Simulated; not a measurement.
# SnHgK2Se4, PBE: a self-consistent calculation at fixed positions

Program: an electronic-structure code (development build), plane waves with its own PAW datasets. The cell is strained, with displaced atoms. It was generated, and needn't be a real material.

## Input

Lengths are in Å, energies in eV and positions fractional. Keys for the starting density, mixing and convergence are left out.

```yaml
crystal:
  lattice:
    - [-3.912871, 3.967883, 3.381087]
    - [3.906951, -3.97269, 3.379795]
    - [3.849228, 3.909046, -3.386667]
  atoms:
    - { symbol: Sn, position: [0.476545, 0.444423, 0.958887] }
    - { symbol: Hg, position: [0.003448, 0.012416, 0.011858] }
    - { symbol: K, position: [0.519894, 0.997241, 0.460073] }
    - { symbol: K, position: [0.987867, 0.539136, 0.486606] }
    - { symbol: Se, position: [0.538446, 0.566986, 0.636864] }
    - { symbol: Se, position: [0.462355, 0.11345, 0.030082] }
    - { symbol: Se, position: [0.935042, 0.901279, 0.347947] }
    - { symbol: Se, position: [0.083861, 0.420958, 0.037017] }
kpoints:
  mp_grid: { grid: [4, 4, 4], shift: [0.0, 0.5, 0.0] }
magnetization:
  spin_polarized: false
scf:
  occupations: { method: fermi_dirac }
  lower_state_search: "off"
hamiltonian:
  pseudopotentials: { kind: paw }
  xc: pbe
basis:
  ecutwfc: 420
```

## Result

- Free energy: -44793.5046 eV per cell, -5599.1881 eV per atom (its zero depends on the PAW datasets)
- Energy extrapolated to zero smearing: -44793.5045 eV per cell
- Valence electrons: 116
- k-points at the start of the run: 32
- Spin: not polarised

Electrons near each atom are the smooth valence density's integral over a sphere (radii in Å: Sn 1.40, Hg 1.40, K 1.40, Se 1.40). The spheres may overlap, only waves up to 11 Å⁻¹ are summed, and the values aren't ionic charges.

| Atom | Electrons |
|---|---|
| Sn 1 | 12.38 |
| Hg 2 | 18.74 |
| K 3 | 7.88 |
| K 4 | 7.91 |
| Se 5 | 15.04 |
| Se 6 | 15.22 |
| Se 7 | 15.07 |
| Se 8 | 15.13 |

Long-wave Fourier components of the smooth valence density, as its integral over the cell times exp(-iG·r), in electrons:

| h k l | d, Å | Re | Im |
|---|---|---|---|
| 1 -1 0 | 5.572 | 26.5 | -2.48 |
| 0 0 1 | 5.482 | 24.1 | -7.53 |
| 0 1 -1 | 5.134 | 6.57 | -7.45 |
| 1 0 0 | 5.126 | 3.57 | -1.97 |
| 1 0 -1 | 5.101 | 5.22 | 5.12 |
| 0 1 0 | 5.092 | 3.33 | -5.19 |
| 1 -1 1 | 3.938 | 4.30 | 6.05 |
| 1 -1 -1 | 3.878 | 9.67 | -4.94 |
| 1 1 -1 | 3.380 | -13.3 | -3.82 |
| 1 -2 1 | 3.133 | 2.55 | -26.1 |
| 2 -1 0 | 3.132 | 8.58 | 22.0 |
| 2 -1 -1 | 3.111 | 4.31 | 45.6 |
| 1 -2 0 | 3.108 | 4.80 | -27.1 |
| 0 1 -2 | 3.103 | 8.74 | -32.4 |

This state isn't known to be the ground state.
